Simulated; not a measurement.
# Na2Sc2O8H2Cr2, PBE: a self-consistent calculation at fixed positions

Program: an electronic-structure code (development build), plane waves with its own PAW datasets. The cell is a stack of two films. It was generated, and needn't be a real material.

## Input

Lengths are in Å, energies in eV and positions fractional. Keys for the starting density, mixing and convergence are left out.

```yaml
crystal:
  lattice:
    - [4.963848, -0.000524, -0.002987]
    - [-0.000319, 3.023153, -0.000972]
    - [-0.006656, -0.003552, 11.048771]
  atoms:
    - { symbol: Na, position: [0.404504, 0.911003, 0.205546] }
    - { symbol: Na, position: [0.249402, 0.409807, 0.48146] }
    - { symbol: Sc, position: [0.896791, 0.421304, 0.207198] }
    - { symbol: Sc, position: [0.752916, 0.906287, 0.481015] }
    - { symbol: O, position: [0.76234, 0.911861, 0.079085] }
    - { symbol: O, position: [0.607039, 0.420629, 0.350941] }
    - { symbol: O, position: [0.201127, 0.423781, 0.064599] }
    - { symbol: O, position: [0.045939, 0.922552, 0.338327] }
    - { symbol: O, position: [0.417702, 0.309495, 0.739243] }
    - { symbol: O, position: [0.437236, 0.813433, 0.918307] }
    - { symbol: H, position: [0.60615, 0.312208, 0.691918] }
    - { symbol: H, position: [0.250372, 0.80714, 0.87532] }
    - { symbol: Cr, position: [0.678723, 0.30338, 0.874856] }
    - { symbol: Cr, position: [0.177498, 0.810904, 0.698253] }
    - { symbol: O, position: [0.919054, 0.311395, 0.625776] }
    - { symbol: O, position: [0.944052, 0.813106, 0.805809] }
kpoints:
  mp_grid: { grid: [4, 6, 2], shift: [0.0, 0.0, 0.0] }
magnetization:
  spin_polarized: false
scf:
  occupations: { method: fermi_dirac }
  lower_state_search: "off"
hamiltonian:
  pseudopotentials: { kind: paw }
  xc: pbe
basis:
  ecutwfc: 420
```

## Result

- Free energy: -18571.3114 eV per cell, -1160.7070 eV per atom (its zero depends on the PAW datasets)
- Energy extrapolated to zero smearing: -18571.1008 eV per cell
- Valence electrons: 118
- k-points at the start of the run: 28
- Spin: not polarised

Electrons near each atom are the smooth valence density's integral over a sphere (radii in Å: Na 1.40, Sc 1.40, O 0.95, H 0.66, Cr 1.40). The spheres may overlap, only waves up to 11 Å⁻¹ are summed, and the values aren't ionic charges.

| Atom | Electrons |
|---|---|
| Na 1 | 8.61 |
| Na 2 | 8.69 |
| Sc 3 | 9.89 |
| Sc 4 | 9.76 |
| O 5 | 5.53 |
| O 6 | 5.67 |
| O 7 | 5.39 |
| O 8 | 5.67 |
| O 9 | 5.86 |
| O 10 | 5.74 |
| H 11 | 0.84 |
| H 12 | 0.91 |
| Cr 13 | 13.53 |
| Cr 14 | 14.57 |
| O 15 | 5.65 |
| O 16 | 5.75 |

Long-wave Fourier components of the smooth valence density, as its integral over the cell times exp(-iG·r), in electrons:

| h k l | d, Å | Re | Im |
|---|---|---|---|
| 0 0 1 | 11.049 | -1.56 | 6.63 |
| 0 0 2 | 5.524 | -12.3 | 3.74 |
| 1 0 0 | 4.964 | 3.32 | 2.98 |
| 1 0 -1 | 4.530 | -14.2 | 5.79 |
| 1 0 1 | 4.526 | -3.71 | 5.06 |
| 1 0 -2 | 3.695 | 7.99 | 18.5 |
| 1 0 2 | 3.690 | -17.0 | -6.31 |
| 0 0 3 | 3.683 | -10.4 | -4.36 |
| 0 1 0 | 3.023 | 0.23 | 0.55 |
| 1 0 -3 | 2.959 | 15.9 | -6.00 |
| 1 0 3 | 2.956 | -3.95 | -17.3 |
| 0 1 -1 | 2.916 | 0.57 | 0.25 |
| 0 1 1 | 2.916 | 1.07 | 0.56 |
| 0 0 4 | 2.762 | 0.01 | 12.1 |

This state isn't known to be the ground state.
